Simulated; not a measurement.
# Rh2Cd4, a composed functional: a self-consistent calculation at fixed positions

Program: an electronic-structure code (development build), plane waves with its own PAW datasets. The cell is a known structure type with other elements put in, at an estimated volume. It was generated, and needn't be a real material.

## Input

Lengths are in Å, energies in eV and positions fractional. Keys for the starting density, mixing and convergence are left out.

```yaml
crystal:
  lattice:
    - [-3.133624, 3.133624, 2.757646]
    - [3.133624, -3.133624, 2.757646]
    - [3.133624, 3.133624, -2.757646]
  atoms:
    - { symbol: Rh, position: [0.25, 0.25, 0.0] }
    - { symbol: Rh, position: [0.75, 0.75, 0.0] }
    - { symbol: Cd, position: [0.658, 0.158, 0.816] }
    - { symbol: Cd, position: [0.158, 0.342, 0.5] }
    - { symbol: Cd, position: [0.342, 0.842, 0.184] }
    - { symbol: Cd, position: [0.842, 0.658, 0.5] }
kpoints:
  mp_grid: { grid: [4, 4, 4], shift: [0.0, 0.0, 0.0] }
magnetization:
  spin_polarized: false
scf:
  occupations: { method: fermi_dirac }
  lower_state_search: "off"
hamiltonian:
  pseudopotentials: { kind: paw }
  xc: { exchange: r2scan, correlation: pbesol }
basis:
  ecutwfc: 500
```

## Result

- Free energy: -45954.7981 eV per cell, -7659.1330 eV per atom (its zero depends on the PAW datasets)
- Energy extrapolated to zero smearing: -45954.7474 eV per cell
- Valence electrons: 114
- k-points at the start of the run: 13
- Spin: not polarised

Electrons near each atom are the smooth valence density's integral over a sphere (radii in Å: Rh 1.40, Cd 1.40). The spheres may overlap, only waves up to 11 Å⁻¹ are summed, and the values aren't ionic charges.

| Atom | Electrons |
|---|---|
| Rh 1 | 16.42 |
| Rh 2 | 16.42 |
| Cd 3 | 18.87 |
| Cd 4 | 18.87 |
| Cd 5 | 18.87 |
| Cd 6 | 18.87 |

Long-wave Fourier components of the smooth valence density, as its integral over the cell times exp(-iG·r), in electrons:

| h k l | d, Å | Re | Im |
|---|---|---|---|
| 1 -1 0 | 4.432 | 7.91 | 0.00 |
| 0 0 1 | 4.432 | 7.91 | 0.00 |
| 1 1 -1 | 2.758 | 30.8 | 0.00 |
| 0 1 1 | 2.499 | 35.8 | 0.00 |
| 1 -2 0 | 2.499 | -35.8 | 0.00 |
| 2 -1 -1 | 2.499 | -35.8 | 0.00 |
| 1 0 1 | 2.499 | -35.8 | 0.00 |
| 1 0 -2 | 2.499 | 35.8 | 0.00 |
| 1 -2 1 | 2.499 | 35.8 | 0.00 |
| 2 -1 0 | 2.499 | 35.8 | 0.00 |
| 0 1 -2 | 2.499 | -35.8 | 0.00 |
| 0 2 -1 | 2.341 | -29.8 | 0.00 |
| 1 1 0 | 2.341 | -29.8 | 0.00 |
| 1 1 -2 | 2.341 | -29.8 | 0.00 |

This state isn't known to be the ground state.
